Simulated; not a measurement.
# Cl8Zn4, PBE: a self-consistent calculation at fixed positions

Program: an electronic-structure code (development build), plane waves with its own PAW datasets. The cell is disordered. It was generated, and needn't be a real material.

## Input

Lengths are in Å, energies in eV and positions fractional. Keys for the starting density, mixing and convergence are left out.

```yaml
crystal:
  lattice:
    - [8.02653, 1.420677, -0.251437]
    - [0.400552, 5.995659, 0.393371]
    - [-0.725882, 0.189307, 7.143461]
  atoms:
    - { symbol: Cl, position: [0.969622, 0.4122, 0.782303] }
    - { symbol: Cl, position: [0.208019, 0.640754, 0.994149] }
    - { symbol: Cl, position: [0.301301, 0.875498, 0.655906] }
    - { symbol: Cl, position: [0.669789, 0.126447, 0.238437] }
    - { symbol: Cl, position: [0.841166, 0.719811, 0.063884] }
    - { symbol: Cl, position: [0.036696, 0.685526, 0.447881] }
    - { symbol: Cl, position: [0.336198, 0.052627, 0.072008] }
    - { symbol: Cl, position: [0.001696, 0.256961, 0.277044] }
    - { symbol: Zn, position: [0.3872, 0.321163, 0.481863] }
    - { symbol: Zn, position: [0.661346, 0.636795, 0.434901] }
    - { symbol: Zn, position: [0.59356, 0.459058, 0.861226] }
    - { symbol: Zn, position: [0.800156, 0.016211, 0.673308] }
kpoints:
  mp_grid: { grid: [3, 3, 3], shift: [0.0, 0.5, 0.0] }
magnetization:
  spin_polarized: false
scf:
  occupations: { method: fermi_dirac }
  lower_state_search: "off"
hamiltonian:
  pseudopotentials: { kind: paw }
  xc: pbe
basis:
  ecutwfc: 420
```

## Result

- Free energy: -21907.8246 eV per cell, -1825.6520 eV per atom (its zero depends on the PAW datasets)
- Energy extrapolated to zero smearing: -21907.5688 eV per cell
- Valence electrons: 104
- k-points at the start of the run: 14
- Spin: not polarised

Electrons near each atom are the smooth valence density's integral over a sphere (radii in Å: Cl 1.28, Zn 1.40). The spheres may overlap, only waves up to 11 Å⁻¹ are summed, and the values aren't ionic charges.

| Atom | Electrons |
|---|---|
| Cl 1 | 5.98 |
| Cl 2 | 5.94 |
| Cl 3 | 6.00 |
| Cl 4 | 6.00 |
| Cl 5 | 5.98 |
| Cl 6 | 5.97 |
| Cl 7 | 5.94 |
| Cl 8 | 5.95 |
| Zn 9 | 10.56 |
| Zn 10 | 10.63 |
| Zn 11 | 10.57 |
| Zn 12 | 10.60 |

Long-wave Fourier components of the smooth valence density, as its integral over the cell times exp(-iG·r), in electrons:

| h k l | d, Å | Re | Im |
|---|---|---|---|
| 1 0 0 | 7.833 | -4.54 | 11.8 |
| 0 0 1 | 7.076 | -10.1 | 4.50 |
| 0 1 0 | 5.809 | -9.62 | -0.51 |
| 1 0 -1 | 5.694 | 5.82 | -1.68 |
| 1 1 0 | 5.351 | 0.62 | 5.54 |
| 1 0 1 | 4.897 | 0.53 | -4.10 |
| 0 1 1 | 4.776 | -2.81 | -0.10 |
| 1 1 1 | 4.281 | 2.89 | 7.17 |
| 1 1 -1 | 4.255 | 3.75 | -18.4 |
| 0 1 -1 | 4.250 | 0.63 | 2.81 |
| 1 -1 0 | 4.191 | 7.89 | -7.53 |
| 2 0 0 | 3.917 | -7.82 | 2.15 |
| 1 -1 -1 | 3.901 | -9.86 | -2.98 |
| 2 1 0 | 3.706 | -7.56 | 5.58 |

This state isn't known to be the ground state.
